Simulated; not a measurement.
# PtMn3NSb2Na2Ti2O, PBE +U: a self-consistent calculation at fixed positions

Program: an electronic-structure code (development build), plane waves with its own PAW datasets. The cell is a stack of two films. It was generated, and needn't be a real material.

## Input

Lengths are in Å, energies in eV and positions fractional. Keys for the starting density, mixing and convergence are left out.

```yaml
crystal:
  lattice:
    - [4.088867, -0.028215, -0.071131]
    - [-0.028215, 4.008995, -0.030203]
    - [-0.226896, -0.096343, 13.1078]
  atoms:
    - { symbol: Pt, position: [0.625119, 0.456008, 0.220026], spin: 0.0 }
    - { symbol: Mn, position: [0.089142, 0.929237, 0.220863], spin: 4.5 }
    - { symbol: Mn, position: [0.607588, 0.975906, 0.075391], spin: 4.5 }
    - { symbol: Mn, position: [0.073967, 0.469607, 0.071853], spin: 4.5 }
    - { symbol: "N", position: [0.109328, 0.975725, 0.072527], spin: 0.0 }
    - { symbol: Sb, position: [0.377451, 0.194401, 0.467094], spin: 0.0 }
    - { symbol: Sb, position: [0.369035, 0.179489, 0.792908], spin: 0.0 }
    - { symbol: Na, position: [0.857352, 0.669789, 0.871986], spin: 0.0 }
    - { symbol: Na, position: [0.843733, 0.648557, 0.389403], spin: 0.0 }
    - { symbol: Ti, position: [0.868064, 0.185052, 0.637065], spin: 1.0 }
    - { symbol: Ti, position: [0.349393, 0.668395, 0.632998], spin: 1.0 }
    - { symbol: O, position: [0.847264, 0.662273, 0.632307], spin: 0.0 }
kpoints:
  mp_grid: { grid: [5, 5, 2], shift: [0.5, 0.0, 0.0] }
magnetization:
  spin_polarized: true
scf:
  occupations: { method: fermi_dirac }
hamiltonian:
  pseudopotentials: { kind: paw }
  xc: pbe
  hubbard:
    projectors: all-electron-ortho-atomic
    sites:
      - { species: Mn, l: d, u_eff: 4.72 }
      - { species: Ti, l: d, u_eff: 3.54 }
basis:
  ecutwfc: 420
```

## Result

- Free energy: -46104.3778 eV per cell, -3842.0315 eV per atom (its zero depends on the PAW datasets)
- Energy extrapolated to zero smearing: -46104.3282 eV per cell
- Valence electrons: 146
- k-points at the start of the run: 26
- Spin: collinear
- Total spin moment of the cell: about 2.5 μB

Electrons near each atom are the smooth valence density's integral over a sphere (radii in Å: Pt 1.40, Mn 1.40, N 1.02, Sb 1.40, Na 1.40, Ti 1.40, O 0.95). The spheres may overlap, only waves up to 11 Å⁻¹ are summed, and the values aren't ionic charges. The spin moments are the program's own, from other spheres that don't overlap.

| Atom | Electrons | Spin moment, μB |
|---|---|---|
| Pt 1 | 17.02 | 0.09 |
| Mn 2 | 14.27 | 3.78 |
| Mn 3 | 14.38 | 3.79 |
| Mn 4 | 14.46 | -3.68 |
| N 5 | 5.04 | -0.01 |
| Sb 6 | 13.21 | 0.08 |
| Sb 7 | 13.29 | 0.08 |
| Na 8 | 8.36 | 0.00 |
| Na 9 | 8.57 | 0.01 |
| Ti 10 | 11.19 | -0.76 |
| Ti 11 | 11.10 | -0.87 |
| O 12 | 5.81 | 0.05 |

Long-wave Fourier components of the smooth valence density, as its integral over the cell times exp(-iG·r), in electrons:

| h k l | d, Å | Re | Im |
|---|---|---|---|
| 0 0 1 | 13.101 | 6.19 | -13.3 |
| 0 0 2 | 6.550 | -9.78 | -34.4 |
| 0 0 3 | 4.367 | -8.98 | -8.65 |
| 1 0 0 | 4.087 | 2.05 | 2.42 |
| 0 1 0 | 4.008 | -1.08 | -2.39 |
| 1 0 -1 | 3.941 | 1.15 | 6.84 |
| 1 0 1 | 3.863 | 13.7 | -1.98 |
| 0 1 -1 | 3.849 | -1.28 | 3.27 |
| 0 1 1 | 3.817 | 9.30 | 6.29 |
| 1 0 -2 | 3.523 | 1.88 | 1.87 |
| 0 1 -2 | 3.442 | 1.54 | 1.84 |
| 1 0 2 | 3.414 | 0.81 | -7.70 |
| 0 1 2 | 3.396 | 3.49 | -4.60 |
| 0 0 4 | 3.275 | -12.2 | -3.81 |

This state isn't known to be the ground state.
